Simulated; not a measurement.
# Cr5Pd4P4, a composed functional: a self-consistent calculation at fixed positions

Program: an electronic-structure code (development build), plane waves with its own PAW datasets. The cell is a known structure type with other elements put in, at an estimated volume. It was generated, and needn't be a real material.

## Input

Lengths are in Å, energies in eV and positions fractional. Keys for the starting density, mixing and convergence are left out.

```yaml
crystal:
  lattice:
    - [0.0, 0.0, 3.50792]
    - [4.969794, -4.969794, 1.75396]
    - [4.969794, 4.969794, -1.75396]
  atoms:
    - { symbol: Cr, position: [0.0, 0.0, 0.0], spin: 3.0 }
    - { symbol: Cr, position: [0.37722, 0.93317, 0.68761], spin: 3.0 }
    - { symbol: Cr, position: [0.31039, 0.31239, 0.93317], spin: -3.0 }
    - { symbol: Cr, position: [0.62278, 0.06683, 0.31239], spin: 3.0 }
    - { symbol: Cr, position: [0.68961, 0.68761, 0.06683], spin: -3.0 }
    - { symbol: Pd, position: [0.11385, 0.2915, 0.5192], spin: -1.0 }
    - { symbol: Pd, position: [0.40535, 0.4808, 0.2915], spin: 1.0 }
    - { symbol: Pd, position: [0.88615, 0.7085, 0.4808], spin: -1.0 }
    - { symbol: Pd, position: [0.59465, 0.5192, 0.7085], spin: 1.0 }
    - { symbol: P, position: [0.2434, 0.8174, 0.3042] }
    - { symbol: P, position: [0.0608, 0.6958, 0.8174] }
    - { symbol: P, position: [0.7566, 0.1826, 0.6958] }
    - { symbol: P, position: [0.9392, 0.3042, 0.1826] }
kpoints:
  mp_grid: { grid: [5, 3, 3], shift: [0.5, 0.0, 0.0] }
magnetization:
  spin_polarized: true
scf:
  occupations: { method: fermi_dirac, width: 0.0242 }
hamiltonian:
  pseudopotentials: { kind: paw }
  xc: { exchange: { slater: 0.13, b88: 0.87 }, correlation: vwn5 }
basis:
  ecutwfc: 420
```

## Result

- Free energy: -48132.7883 eV per cell, -3702.5222 eV per atom (its zero depends on the PAW datasets)
- Energy extrapolated to zero smearing: -48132.7797 eV per cell
- Valence electrons: 162
- k-points at the start of the run: 23
- Spin: collinear
- Total spin moment of the cell: about 1.1 μB

Electrons near each atom are the smooth valence density's integral over a sphere (radii in Å: Cr 1.40, Pd 1.40, P 1.39). The spheres may overlap, only waves up to 11 Å⁻¹ are summed, and the values aren't ionic charges. The spin moments are the program's own, from other spheres that don't overlap.

| Atom | Electrons | Spin moment, μB |
|---|---|---|
| Cr 1 | 13.47 | 1.31 |
| Cr 2 | 13.39 | 2.28 |
| Cr 3 | 13.38 | -2.40 |
| Cr 4 | 13.39 | 2.28 |
| Cr 5 | 13.38 | -2.40 |
| Pd 6 | 17.89 | 0.03 |
| Pd 7 | 17.89 | -0.03 |
| Pd 8 | 17.89 | 0.03 |
| Pd 9 | 17.89 | -0.03 |
| P 10 | 5.29 | -0.03 |
| P 11 | 5.29 | 0.01 |
| P 12 | 5.29 | -0.03 |
| P 13 | 5.29 | 0.01 |

Long-wave Fourier components of the smooth valence density, as its integral over the cell times exp(-iG·r), in electrons:

| h k l | d, Å | Re | Im |
|---|---|---|---|
| 0 0 1 | 7.028 | -14.0 | 0.00 |
| 0 1 0 | 7.028 | -14.0 | 0.00 |
| 0 1 1 | 4.970 | 8.99 | 0.00 |
| 0 1 -1 | 4.970 | 9.01 | 0.00 |
| 0 0 2 | 3.514 | 5.42 | 0.00 |
| 0 2 0 | 3.514 | 5.46 | 0.00 |
| 1 0 0 | 3.308 | -9.35 | 0.00 |
| 1 0 -1 | 3.308 | -9.36 | 0.00 |
| 1 1 0 | 3.308 | -9.36 | 0.00 |
| 1 1 -1 | 3.308 | -9.35 | 0.00 |
| 0 1 2 | 3.143 | 16.2 | 0.00 |
| 0 1 -2 | 3.143 | -3.19 | 0.00 |
| 0 2 1 | 3.143 | -3.19 | 0.00 |
| 0 2 -1 | 3.143 | 16.3 | 0.00 |

This state isn't known to be the ground state.
